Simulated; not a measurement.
# CoFe, LDA: a self-consistent calculation at fixed positions

Program: an electronic-structure code (development build), plane waves with its own PAW datasets. The cell is a known structure type with other elements put in, at an estimated volume. It was generated, and needn't be a real material.

## Input

Lengths are in Å, energies in eV and positions fractional. Keys for the starting density, mixing and convergence are left out.

```yaml
crystal:
  lattice:
    - [2.50015488, 0.0, 0.0]
    - [-1.25007744, 2.16519764, 0.0]
    - [0.0, 0.0, 4.0502509]
  atoms:
    - { symbol: Co, position: [0.333333333, 0.666666667, 0.25], spin: 2.35, spin_axis: [-0.63387, -0.0532, -0.77161] }
    - { symbol: Fe, position: [0.666666667, 0.333333333, 0.75], spin: 3.13, spin_axis: [0.00241, 0.9179, -0.39681] }
kpoints:
  mp_grid: { grid: [8, 8, 5], shift: [0.0, 0.0, 0.5] }
magnetization:
  noncollinear: true
  spin_orbit: false
scf:
  occupations: { method: fermi_dirac }
hamiltonian:
  pseudopotentials: { kind: paw }
  xc: lda
basis:
  ecutwfc: 420
```

## Result

The moments were held by a constraint that the input above leaves out: spin_locking {"lock_directions": true}.

- Free energy: -9482.4973 eV per cell, -4741.2487 eV per atom (its zero depends on the PAW datasets)
- Energy extrapolated to zero smearing: -9482.4358 eV per cell
- Valence electrons: 33
- k-points at the start of the run: 30
- Spin: spinor wavefunctions
- Total spin moment of the cell: about (-0.4, 0.0, -0.5) μB

Electrons near each atom are the smooth valence density's integral over a sphere (radii in Å: Co 1.39, Fe 1.40). The spheres may overlap, only waves up to 11 Å⁻¹ are summed, and the values aren't ionic charges. The spin moments are the program's own, under a smooth weight round each atom that overlaps its neighbours', so an atom can show some of a neighbour's spin and they needn't add up to the total.

| Atom | Electrons | Spin moment (x, y, z), μB |
|---|---|---|
| Co 1 | 17.14 | -0.37, -0.03, -0.45 |
| Fe 2 | 16.16 | 0.00, 0.00, 0.00 |

Long-wave Fourier components of the smooth valence density, as its integral over the cell times exp(-iG·r), in electrons:

| h k l | d, Å | Re | Im |
|---|---|---|---|
| 0 0 1 | 4.050 | 0.00 | -1.10 |
| 0 1 0 | 2.165 | -9.56 | 1.03 |
| 1 0 0 | 2.165 | -9.56 | -1.03 |
| 1 -1 0 | 2.165 | -9.56 | 1.03 |
| 0 0 2 | 2.025 | -18.0 | 0.00 |
| 0 1 1 | 1.909 | 14.8 | 0.59 |
| 0 1 -1 | 1.909 | -14.8 | -0.59 |
| 1 0 1 | 1.909 | -14.8 | 0.59 |
| 1 0 -1 | 1.909 | 14.8 | -0.59 |
| 1 -1 1 | 1.909 | 14.8 | 0.59 |
| 1 -1 -1 | 1.909 | -14.8 | -0.59 |
| 0 1 2 | 1.479 | 6.35 | -0.99 |
| 0 1 -2 | 1.479 | 6.35 | -0.99 |
| 1 0 2 | 1.479 | 6.35 | 0.99 |
